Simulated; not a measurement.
# Lu2Se2Al, r2SCAN: a self-consistent calculation at fixed positions

Program: an electronic-structure code (development build), plane waves with its own PAW datasets. The cell is a known structure type with other elements put in, then strained and with its atoms displaced. It was generated, and needn't be a real material.

## Input

Lengths are in Å, energies in eV and positions fractional. Keys for the starting density, mixing and convergence are left out.

```yaml
crystal:
  lattice:
    - [-0.025399, -0.023489, 4.167656]
    - [4.397472, -2.957567, 2.073735]
    - [4.442141, 2.98621, -2.127162]
  atoms:
    - { symbol: Lu, position: [0.439114, 0.714392, 0.754527] }
    - { symbol: Lu, position: [0.532877, 0.306106, 0.331765] }
    - { symbol: Se, position: [0.727829, 0.711911, 0.23657] }
    - { symbol: Se, position: [0.145694, 0.271923, 0.694669] }
    - { symbol: Al, position: [0.045111, 0.988229, 0.976365] }
kpoints:
  mp_grid: { grid: [5, 4, 4], shift: [0.0, 0.0, 0.0] }
magnetization:
  spin_polarized: false
scf:
  occupations: { method: fermi_dirac }
  lower_state_search: "off"
hamiltonian:
  pseudopotentials: { kind: paw }
  xc: r2scan
basis:
  ecutwfc: 500
```

## Result

- Free energy: -40986.0522 eV per cell, -8197.2104 eV per atom (its zero depends on the PAW datasets)
- Energy extrapolated to zero smearing: -40986.0142 eV per cell
- Valence electrons: 85
- k-points at the start of the run: 42
- Spin: not polarised

Electrons near each atom are the smooth valence density's integral over a sphere (radii in Å: Lu 1.40, Se 1.40, Al 1.40). The spheres may overlap, only waves up to 11 Å⁻¹ are summed, and the values aren't ionic charges.

| Atom | Electrons |
|---|---|
| Lu 1 | 22.93 |
| Lu 2 | 22.93 |
| Se 3 | 15.40 |
| Se 4 | 15.40 |
| Al 5 | 2.32 |

Long-wave Fourier components of the smooth valence density, as its integral over the cell times exp(-iG·r), in electrons:

| h k l | d, Å | Re | Im |
|---|---|---|---|
| 0 0 1 | 4.933 | -11.6 | 2.24 |
| 0 1 0 | 4.904 | -15.4 | 0.63 |
| 0 1 1 | 4.420 | -6.61 | 19.0 |
| 1 0 -1 | 3.787 | -25.2 | -5.67 |
| 1 1 0 | 3.752 | 0.05 | -10.5 |
| 1 1 -1 | 3.426 | -30.9 | -10.0 |
| 1 0 0 | 3.390 | -28.5 | -0.91 |
| 0 1 -1 | 2.960 | 13.6 | 10.4 |
| 1 0 -2 | 2.726 | 25.8 | 18.6 |
| 1 -1 -1 | 2.698 | 34.8 | 13.6 |
| 1 2 0 | 2.690 | 22.9 | 0.18 |
| 1 1 1 | 2.682 | 24.3 | -2.89 |
| 0 1 2 | 2.644 | 16.9 | -13.2 |
| 0 2 1 | 2.631 | 16.7 | -10.5 |

This state isn't known to be the ground state.
